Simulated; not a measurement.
# Rb2Ir2, HSE06: a self-consistent calculation at fixed positions

Program: an electronic-structure code (development build), plane waves with its own PAW datasets. The cell is a known structure type with other elements put in, at an estimated volume. It was generated, and needn't be a real material.

## Input

Lengths are in Å, energies in eV and positions fractional. Keys for the starting density, mixing and convergence are left out.

```yaml
crystal:
  lattice:
    - [0.0, 5.080309, 0.0]
    - [4.405148, -2.540155, 0.0]
    - [1.466239, 2.540155, -8.29246]
  atoms:
    - { symbol: Rb, position: [0.0, 0.0, 0.0] }
    - { symbol: Rb, position: [0.0, 0.5, 0.5] }
    - { symbol: Ir, position: [0.5, 0.75, 0.75] }
    - { symbol: Ir, position: [0.5, 0.25, 0.25] }
kpoints:
  mp_grid: { grid: [3, 3, 1], shift: [0, 0, 0] }
magnetization:
  spin_polarized: false
scf:
  occupations: { method: fermi_dirac, width: 0.0638 }
hamiltonian:
  pseudopotentials: { kind: paw }
  xc: hse06
basis:
  ecutwfc: 420
```

## Result

The hybrid ran on the mesh above. Its free energy and density were then corrected to a 4×4×2 mesh, by adding the change that a PBE run showed between the two meshes.

- Free energy: -30403.1998 eV per cell, -7600.8000 eV per atom (its zero depends on the PAW datasets)
- Valence electrons: 52
- k-points at the start of the run: 5
- Spin: not polarised

Electrons near each atom are the smooth valence density's integral over a sphere (radii in Å: Rb 1.40, Ir 1.40). The spheres may overlap, only waves up to 11 Å⁻¹ are summed, and the values aren't ionic charges.

| Atom | Electrons |
|---|---|
| Rb 1 | 7.46 |
| Rb 2 | 7.46 |
| Ir 3 | 15.52 |
| Ir 4 | 15.52 |

Long-wave Fourier components of the smooth valence density, as its integral over the cell times exp(-iG·r), in electrons:

| h k l | d, Å | Re | Im |
|---|---|---|---|
| 0 1 1 | 4.152 | -14.1 | 0.00 |
| 1 0 0 | 4.149 | -13.9 | 0.00 |
| 1 -1 1 | 4.149 | -14.1 | 0.00 |
| 0 0 2 | 4.146 | -14.0 | 0.00 |
| 0 1 -1 | 3.595 | 33.5 | 0.00 |
| 1 0 2 | 3.592 | 33.4 | 0.00 |
| 1 -1 -1 | 3.592 | 33.5 | 0.00 |
| 1 1 1 | 2.542 | 23.2 | 0.00 |
| 1 -2 0 | 2.542 | 22.9 | 0.00 |
| 2 -1 1 | 2.540 | 23.2 | 0.00 |
| 0 1 3 | 2.540 | 22.8 | 0.00 |
| 1 -1 3 | 2.540 | 22.8 | 0.00 |
| 1 0 -2 | 2.540 | 23.1 | 0.00 |
| 0 2 0 | 2.169 | -8.72 | 0.00 |

This state isn't known to be the ground state.
